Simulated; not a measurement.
# Mn2, r2SCAN +U: a self-consistent calculation at fixed positions

Program: an electronic-structure code (development build), plane waves with its own PAW datasets. The cell is a known structure type with other elements put in, at an estimated volume. It was generated, and needn't be a real material.

## Input

Lengths are in Å, energies in eV and positions fractional. Keys for the starting density, mixing and convergence are left out.

```yaml
crystal:
  lattice:
    - [1.934574, 1.934574, 3.869148]
    - [3.869148, 1.934574, 1.934574]
    - [1.934574, 3.869148, 1.934574]
  atoms:
    - { symbol: Mn, position: [0.0, 0.0, 0.0], spin: 4.5 }
    - { symbol: Mn, position: [0.5, 0.5, 0.5], spin: 4.5 }
kpoints:
  mp_grid: { grid: [8, 8, 8], shift: [0.0, 0.0, 0.0] }
magnetization:
  spin_polarized: true
scf:
  occupations: { method: fermi_dirac, width: 0.1304 }
hamiltonian:
  pseudopotentials: { kind: paw }
  xc: r2scan
  hubbard:
    projectors: all-electron-ortho-atomic
    sites: [{ species: Mn, l: d, u: 5.56, j: 0.8 }]
basis:
  ecutwfc: 500
```

## Result

- Free energy: -7804.3940 eV per cell, -3902.1970 eV per atom (its zero depends on the PAW datasets)
- Energy extrapolated to zero smearing: -7804.3732 eV per cell
- Valence electrons: 30
- k-points at the start of the run: 260 (the crystal's symmetry wasn't imposed)
- Spin: collinear
- Total spin moment of the cell: about 0.0 μB

Electrons near each atom are the smooth valence density's integral over a sphere (radii in Å: Mn 1.40). The spheres may overlap, only waves up to 11 Å⁻¹ are summed, and the values aren't ionic charges. The spin moments are the program's own, from other spheres that don't overlap.

| Atom | Electrons | Spin moment, μB |
|---|---|---|
| Mn 1 | 14.38 | -4.23 |
| Mn 2 | 14.38 | 4.23 |

Long-wave Fourier components of the smooth valence density, as its integral over the cell times exp(-iG·r), in electrons:

| h k l | d, Å | Re | Im |
|---|---|---|---|
| 1 0 1 | 2.234 | 16.6 | 0.00 |
| 0 1 1 | 2.234 | 16.6 | 0.00 |
| 1 1 0 | 2.234 | 16.6 | 0.00 |
| 2 2 2 | 2.234 | 16.5 | 0.00 |
| 1 1 2 | 1.935 | 14.4 | 0.00 |
| 2 1 1 | 1.935 | 14.4 | 0.00 |
| 1 2 1 | 1.935 | 14.4 | 0.00 |
| 0 1 -1 | 1.368 | 9.00 | 0.00 |
| 1 0 -1 | 1.368 | 9.00 | 0.00 |
| 1 -1 0 | 1.368 | 9.00 | 0.00 |
| 3 2 3 | 1.368 | 9.12 | 0.00 |
| 2 3 3 | 1.368 | 9.12 | 0.00 |
| 3 3 2 | 1.368 | 9.12 | 0.00 |
| 0 0 2 | 1.167 | 6.33 | 0.00 |

This state isn't known to be the ground state.
